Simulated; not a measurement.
# TmS6NaTa2Sn2, LDA: a self-consistent calculation at fixed positions

Program: an electronic-structure code (development build), plane waves with its own PAW datasets. The cell is a stack of two films. It was generated, and needn't be a real material.

## Input

Lengths are in Å, energies in eV and positions fractional. Keys for the starting density, mixing and convergence are left out.

```yaml
crystal:
  lattice:
    - [3.74509, -0.097334, 0.060008]
    - [-1.788249, -3.05973, 0.096172]
    - [0.386439, -0.938255, 23.913859]
  atoms:
    - { symbol: Tm, position: [0.417902, 0.814719, 0.126727] }
    - { symbol: S, position: [0.11848, 0.114486, 0.046402] }
    - { symbol: S, position: [0.784531, 0.488906, 0.193074] }
    - { symbol: Na, position: [0.062837, 0.10312, 0.28903] }
    - { symbol: Ta, position: [0.303002, 0.958276, 0.947046] }
    - { symbol: Ta, position: [0.576438, 0.685399, 0.633425] }
    - { symbol: S, position: [0.908219, 0.352424, 0.894898] }
    - { symbol: S, position: [0.974833, 0.35171, 0.572192] }
    - { symbol: S, position: [0.989612, 0.415643, 0.372074] }
    - { symbol: S, position: [0.923491, 0.329878, 0.701127] }
    - { symbol: Sn, position: [0.901781, 0.27038, 0.791275] }
    - { symbol: Sn, position: [0.897136, 0.353186, 0.48746] }
kpoints:
  mp_grid: { grid: [6, 6, 1], shift: [0.5, 0.0, 0.5] }
magnetization:
  spin_polarized: false
scf:
  occupations: { method: cold, width: 0.0969 }
  lower_state_search: "off"
hamiltonian:
  pseudopotentials: { kind: paw }
  xc: lda
basis:
  ecutwfc: 420
```

## Result

- Free energy: -50492.9607 eV per cell, -4207.7467 eV per atom (its zero depends on the PAW datasets)
- Energy extrapolated to zero smearing: -50492.9865 eV per cell
- Valence electrons: 122
- k-points at the start of the run: 18
- Spin: not polarised

Electrons near each atom are the smooth valence density's integral over a sphere (radii in Å: Tm 1.40, S 1.32, Na 1.40, Ta 1.40, Sn 1.40). The spheres may overlap, only waves up to 11 Å⁻¹ are summed, and the values aren't ionic charges.

| Atom | Electrons |
|---|---|
| Tm 1 | 21.00 |
| S 2 | 5.27 |
| S 3 | 5.36 |
| Na 4 | 8.34 |
| Ta 5 | 11.11 |
| Ta 6 | 11.05 |
| S 7 | 5.62 |
| S 8 | 5.81 |
| S 9 | 5.02 |
| S 10 | 5.58 |
| Sn 11 | 12.46 |
| Sn 12 | 12.46 |

Long-wave Fourier components of the smooth valence density, as its integral over the cell times exp(-iG·r), in electrons:

| h k l | d, Å | Re | Im |
|---|---|---|---|
| 0 0 1 | 23.848 | 8.29 | 1.37 |
| 0 0 2 | 11.924 | 2.30 | -17.4 |
| 0 0 3 | 7.949 | -11.9 | -2.30 |
| 0 0 4 | 5.962 | -12.7 | 2.44 |
| 0 0 5 | 4.770 | -13.8 | 14.5 |
| 0 0 6 | 3.975 | 5.20 | 36.8 |
| 0 0 7 | 3.407 | -9.30 | 4.71 |
| 1 0 0 | 3.277 | 11.2 | 0.70 |
| 1 0 1 | 3.276 | -29.1 | -11.3 |
| 1 0 -1 | 3.217 | -2.54 | -24.7 |
| 1 0 2 | 3.215 | -6.88 | 19.9 |
| 1 -1 0 | 3.132 | -25.9 | 21.4 |
| 1 -1 -1 | 3.111 | -3.48 | -3.58 |
| 1 0 -2 | 3.107 | -1.68 | -31.8 |

This state isn't known to be the ground state.
